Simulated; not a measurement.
# Cd4H8O8, r2SCAN: a self-consistent calculation at fixed positions

Program: an electronic-structure code (development build), plane waves with its own PAW datasets. The cell is disordered. It was generated, and needn't be a real material.

## Input

Lengths are in Å, energies in eV and positions fractional. Keys for the starting density, mixing and convergence are left out.

```yaml
crystal:
  lattice:
    - [5.816687, 0.257173, -0.497679]
    - [-0.215738, 6.709398, -0.381153]
    - [-0.692968, -0.23792, 5.456313]
  atoms:
    - { symbol: Cd, position: [0.062871, 0.996572, 0.687998] }
    - { symbol: Cd, position: [0.05841, 0.415222, 0.050707] }
    - { symbol: Cd, position: [0.809515, 0.01457, 0.124793] }
    - { symbol: Cd, position: [0.409799, 0.136833, 0.383671] }
    - { symbol: H, position: [0.651422, 0.549477, 0.514322] }
    - { symbol: H, position: [0.402316, 0.515191, 0.490483] }
    - { symbol: H, position: [0.158155, 0.576132, 0.464708] }
    - { symbol: H, position: [0.375153, 0.744149, 0.511388] }
    - { symbol: H, position: [0.7025, 0.216797, 0.797837] }
    - { symbol: H, position: [0.374166, 0.621447, 0.258954] }
    - { symbol: O, position: [0.616383, 0.733132, 0.793244] }
    - { symbol: O, position: [0.710191, 0.392407, 0.268391] }
    - { symbol: O, position: [0.944059, 0.590434, 0.640625] }
    - { symbol: O, position: [0.169033, 0.367487, 0.623603] }
    - { symbol: O, position: [0.281, 0.66413, 0.771969] }
    - { symbol: O, position: [0.484245, 0.281319, 0.961752] }
    - { symbol: H, position: [0.546618, 0.979945, 0.744501] }
    - { symbol: H, position: [0.023495, 0.735002, 0.922655] }
    - { symbol: O, position: [0.133189, 0.769023, 0.27756] }
    - { symbol: O, position: [0.624634, 0.765961, 0.363427] }
kpoints:
  mp_grid: { grid: [3, 3, 4], shift: [0.0, 0.0, 0.5] }
magnetization:
  spin_polarized: false
scf:
  occupations: { method: fermi_dirac }
  lower_state_search: "off"
hamiltonian:
  pseudopotentials: { kind: paw }
  xc: r2scan
basis:
  ecutwfc: 500
```

## Result

- Free energy: -37712.0441 eV per cell, -1885.6022 eV per atom (its zero depends on the PAW datasets)
- Energy extrapolated to zero smearing: -37711.9551 eV per cell
- Valence electrons: 136
- k-points at the start of the run: 18
- Spin: not polarised

Electrons near each atom are the smooth valence density's integral over a sphere (radii in Å: Cd 1.40, H 0.66, O 0.95). The spheres may overlap, only waves up to 11 Å⁻¹ are summed, and the values aren't ionic charges.

| Atom | Electrons |
|---|---|
| Cd 1 | 18.46 |
| Cd 2 | 18.42 |
| Cd 3 | 18.50 |
| Cd 4 | 18.46 |
| H 5 | 0.40 |
| H 6 | 0.53 |
| H 7 | 0.42 |
| H 8 | 0.40 |
| H 9 | 0.47 |
| H 10 | 0.43 |
| O 11 | 5.31 |
| O 12 | 5.32 |
| O 13 | 5.34 |
| O 14 | 5.36 |
| O 15 | 5.33 |
| O 16 | 5.29 |
| H 17 | 0.46 |
| H 18 | 0.43 |
| O 19 | 5.45 |
| O 20 | 5.37 |

Long-wave Fourier components of the smooth valence density, as its integral over the cell times exp(-iG·r), in electrons:

| h k l | d, Å | Re | Im |
|---|---|---|---|
| 0 1 0 | 6.693 | 13.8 | -10.3 |
| 1 0 0 | 5.711 | 17.5 | -6.76 |
| 0 0 1 | 5.357 | 1.95 | -7.09 |
| 1 0 -1 | 4.397 | 0.67 | 0.57 |
| 0 1 -1 | 4.388 | 2.97 | -2.87 |
| 1 -1 0 | 4.352 | 3.28 | 5.09 |
| 1 1 0 | 4.337 | -10.5 | 13.1 |
| 0 1 1 | 4.003 | -22.2 | -10.1 |
| 1 1 -1 | 3.808 | -9.95 | -0.70 |
| 1 -1 -1 | 3.556 | -7.97 | 12.9 |
| 1 0 1 | 3.551 | 27.8 | 26.1 |
| 0 2 0 | 3.346 | 15.5 | -1.58 |
| 1 -1 1 | 3.224 | -8.30 | 40.1 |
| 1 1 1 | 3.057 | 14.9 | 20.5 |

This state isn't known to be the ground state.
